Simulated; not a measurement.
# NdRbS2, PBE with spin-orbit coupling: a self-consistent calculation at fixed positions

Program: an electronic-structure code (development build), plane waves with its own PAW datasets. The cell is a known structure type with other elements put in, then strained and with its atoms displaced. It was generated, and needn't be a real material.

## Input

Lengths are in Å, energies in eV and positions fractional. Keys for the starting density, mixing and convergence are left out.

```yaml
crystal:
  lattice:
    - [2.035381, 3.407629, 0.097329]
    - [-1.902214, 3.330745, 0.125316]
    - [-0.094599, -2.015513, 6.785631]
  atoms:
    - { symbol: Nd, position: [0.524806, 0.497125, 0.500921], spin: 3, spin_axis: [-0.01336, -0.28471, 0.95852] }
    - { symbol: Rb, position: [0.009877, 0.017837, 0.015133] }
    - { symbol: S, position: [0.209121, 0.243036, 0.672251] }
    - { symbol: S, position: [0.738575, 0.8342, 0.349252] }
kpoints:
  mp_grid: { grid: [5, 5, 3], shift: [0.0, 0.5, 0.0] }
magnetization:
  noncollinear: true
  spin_orbit: true
scf:
  occupations: { method: cold, width: 0.2258 }
hamiltonian:
  pseudopotentials: { kind: paw_fr }
  xc: pbe
basis:
  ecutwfc: 420
```

## Result

- Free energy: -12414.3473 eV per cell, -3103.5868 eV per atom (its zero depends on the PAW datasets)
- Energy extrapolated to zero smearing: -12414.3688 eV per cell
- Valence electrons: 35
- k-points at the start of the run: 75
- Spin: spinor wavefunctions
- Total spin moment of the cell: about (1.0, -2.5, -1.1) μB

Electrons near each atom are the smooth valence density's integral over a sphere (radii in Å: Nd 1.40, Rb 1.40, S 1.32). The spheres may overlap, only waves up to 11 Å⁻¹ are summed, and the values aren't ionic charges. The spin moments are the program's own, under a smooth weight round each atom that overlaps its neighbours', so an atom can show some of a neighbour's spin and they needn't add up to the total.

| Atom | Electrons | Spin moment (x, y, z), μB |
|---|---|---|
| Nd 1 | 12.13 | 0.90, -2.25, -1.06 |
| Rb 2 | 7.52 | 0.00, 0.00, 0.00 |
| S 3 | 5.63 | 0.00, 0.00, 0.00 |
| S 4 | 5.78 | 0.01, -0.02, -0.01 |

Long-wave Fourier components of the smooth valence density, as its integral over the cell times exp(-iG·r), in electrons:

| h k l | d, Å | Re | Im |
|---|---|---|---|
| 0 0 1 | 6.848 | -9.94 | -0.25 |
| 0 0 2 | 3.424 | 9.47 | -0.58 |
| 1 0 0 | 3.420 | -2.10 | 1.02 |
| 0 1 0 | 3.320 | -0.94 | -1.13 |
| 1 1 -1 | 3.283 | -1.49 | 0.58 |
| 1 1 0 | 3.260 | 6.02 | -1.36 |
| 1 0 -1 | 3.257 | 6.42 | -2.25 |
| 0 1 -1 | 3.132 | 5.86 | 1.10 |
| 1 0 1 | 2.895 | 14.3 | -1.24 |
| 0 1 1 | 2.861 | 13.2 | -1.76 |
| 1 1 -2 | 2.730 | 12.8 | -0.47 |
| 1 1 1 | 2.692 | 1.26 | -0.62 |
| 1 0 -2 | 2.619 | 1.31 | 2.29 |
| 0 1 -2 | 2.533 | 0.78 | -0.22 |

This state isn't known to be the ground state. An open f shell has many self-consistent states, and a run often ends in a higher one.
